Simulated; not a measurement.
# S6Ag2Br2Bi4, PBE: a self-consistent calculation at fixed positions

Program: an electronic-structure code (development build), plane waves with its own PAW datasets. The cell is a known structure type with other elements put in, at an estimated volume. It was generated, and needn't be a real material.

## Input

Lengths are in Å, energies in eV and positions fractional. Keys for the starting density, mixing and convergence are left out.

```yaml
crystal:
  lattice:
    - [7.839352, 0.0, 0.0]
    - [0.0, 4.037291, 0.0]
    - [-2.492773, 0.0, 10.644709]
  atoms:
    - { symbol: S, position: [0.04252, 0.25, 0.14656] }
    - { symbol: S, position: [0.95748, 0.75, 0.85344] }
    - { symbol: Ag, position: [0.05921, 0.25, 0.40581] }
    - { symbol: Ag, position: [0.94079, 0.75, 0.59419] }
    - { symbol: S, position: [0.6827, 0.25, 0.58521] }
    - { symbol: S, position: [0.3173, 0.75, 0.41479] }
    - { symbol: S, position: [0.1993, 0.25, 0.66085] }
    - { symbol: S, position: [0.8007, 0.75, 0.33915] }
    - { symbol: Br, position: [0.59583, 0.25, 0.8966] }
    - { symbol: Br, position: [0.40417, 0.75, 0.1034] }
    - { symbol: Bi, position: [0.53801, 0.25, 0.34548] }
    - { symbol: Bi, position: [0.46199, 0.75, 0.65452] }
    - { symbol: Bi, position: [0.18535, 0.25, 0.9271] }
    - { symbol: Bi, position: [0.81465, 0.75, 0.0729] }
kpoints:
  mp_grid: { grid: [3, 5, 2], shift: [0.5, 0.0, 0.5] }
magnetization:
  spin_polarized: false
scf:
  occupations: { method: fermi_dirac }
  lower_state_search: "off"
hamiltonian:
  pseudopotentials: { kind: paw }
  xc: pbe
basis:
  ecutwfc: 420
```

## Result

- Free energy: -75750.9179 eV per cell, -5410.7798 eV per atom (its zero depends on the PAW datasets)
- Energy extrapolated to zero smearing: -75750.9165 eV per cell
- Valence electrons: 148
- k-points at the start of the run: 9
- Spin: not polarised

Electrons near each atom are the smooth valence density's integral over a sphere (radii in Å: S 1.32, Ag 1.40, Br 1.40, Bi 1.40). The spheres may overlap, only waves up to 11 Å⁻¹ are summed, and the values aren't ionic charges.

| Atom | Electrons |
|---|---|
| S 1 | 5.25 |
| S 2 | 5.25 |
| Ag 3 | 17.88 |
| Ag 4 | 17.88 |
| S 5 | 5.26 |
| S 6 | 5.26 |
| S 7 | 5.22 |
| S 8 | 5.22 |
| Br 9 | 6.09 |
| Br 10 | 6.09 |
| Bi 11 | 12.63 |
| Bi 12 | 12.63 |
| Bi 13 | 12.63 |
| Bi 14 | 12.63 |

Long-wave Fourier components of the smooth valence density, as its integral over the cell times exp(-iG·r), in electrons:

| h k l | d, Å | Re | Im |
|---|---|---|---|
| 0 0 1 | 10.645 | -19.5 | 0.00 |
| 1 0 0 | 7.633 | 16.8 | 0.00 |
| 1 0 -1 | 7.005 | -9.18 | 0.00 |
| 1 0 1 | 5.625 | 1.20 | 0.00 |
| 0 0 2 | 5.322 | 19.0 | 0.00 |
| 1 0 -2 | 4.924 | 3.23 | 0.00 |
| 1 0 2 | 3.962 | 28.9 | 0.00 |
| 2 0 -1 | 3.885 | -22.3 | 0.00 |
| 2 0 0 | 3.816 | 23.9 | 0.00 |
| 0 1 1 | 3.775 | -14.6 | 0.00 |
| 0 1 -1 | 3.775 | 14.6 | 0.00 |
| 1 1 0 | 3.569 | -20.6 | 0.00 |
| 1 -1 0 | 3.569 | 20.6 | 0.00 |
| 0 0 3 | 3.548 | 25.1 | 0.00 |

This state isn't known to be the ground state.
